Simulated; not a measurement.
# Bi8La, B3LYP: a self-consistent calculation at fixed positions

Program: an electronic-structure code (development build), plane waves with its own PAW datasets. The system is an isolated atom, molecule or cluster in a periodic box.

## Input

Lengths are in Å, energies in eV and positions fractional. Keys for the starting density, mixing and convergence are left out.

```yaml
crystal:
  lattice:
    - [13.910446, 0.0, 0.0]
    - [0.0, 13.910446, 0.0]
    - [0.0, 0.0, 13.910446]
  atoms:
    - { symbol: Bi, position: [0.357150963, 0.357150963, 0.357150963] }
    - { symbol: La, position: [0.5, 0.5, 0.5] }
    - { symbol: Bi, position: [0.357150963, 0.357150963, 0.642849037] }
    - { symbol: Bi, position: [0.357150963, 0.642849037, 0.357150963] }
    - { symbol: Bi, position: [0.357150963, 0.642849037, 0.642849037] }
    - { symbol: Bi, position: [0.642849037, 0.357150963, 0.357150963] }
    - { symbol: Bi, position: [0.642849037, 0.357150963, 0.642849037] }
    - { symbol: Bi, position: [0.642849037, 0.642849037, 0.357150963] }
    - { symbol: Bi, position: [0.642849037, 0.642849037, 0.642849037] }
kpoints:
  mp_grid: { grid: [1, 1, 1], shift: [0, 0, 0] }
magnetization:
  spin_polarized: false
scf:
  occupations: { method: fermi_dirac }
hamiltonian:
  pseudopotentials: { kind: paw }
  xc: b3lyp
total_charge: 1
basis:
  ecutwfc: 420
```

## Result

- Free energy: -105548.4964 eV per cell, -11727.6107 eV per atom (its zero depends on the PAW datasets)
- Valence electrons: 130
- k-points at the start of the run: 1
- Spin: not polarised

Electrons near each atom are the smooth valence density's integral over a sphere (radii in Å: Bi 1.40, La 1.40). The spheres may overlap, only waves up to 11 Å⁻¹ are summed, and the values aren't ionic charges.

| Atom | Electrons |
|---|---|
| Bi 1 | 12.61 |
| La 2 | 8.11 |
| Bi 3 | 12.61 |
| Bi 4 | 12.61 |
| Bi 5 | 12.61 |
| Bi 6 | 12.61 |
| Bi 7 | 12.61 |
| Bi 8 | 12.61 |
| Bi 9 | 12.61 |

Long-wave Fourier components of the smooth valence density, as its integral over the cell times exp(-iG·r), in electrons:

| h k l | d, Å | Re | Im |
|---|---|---|---|
| 0 0 1 | 13.910 | -82.1 | 0.00 |
| 0 1 0 | 13.910 | -82.1 | 0.00 |
| 1 0 0 | 13.910 | -82.1 | 0.00 |
| 0 1 1 | 9.836 | 53.1 | 0.00 |
| 0 1 -1 | 9.836 | 53.1 | 0.00 |
| 1 0 1 | 9.836 | 53.1 | 0.00 |
| 1 0 -1 | 9.836 | 53.1 | 0.00 |
| 1 1 0 | 9.836 | 53.1 | 0.00 |
| 1 -1 0 | 9.836 | 53.1 | 0.00 |
| 1 1 1 | 8.031 | -35.4 | 0.00 |
| 1 1 -1 | 8.031 | -35.4 | 0.00 |
| 1 -1 1 | 8.031 | -35.4 | 0.00 |
| 1 -1 -1 | 8.031 | -35.4 | 0.00 |
| 0 0 2 | 6.955 | -13.9 | 0.00 |

This state isn't known to be the ground state.
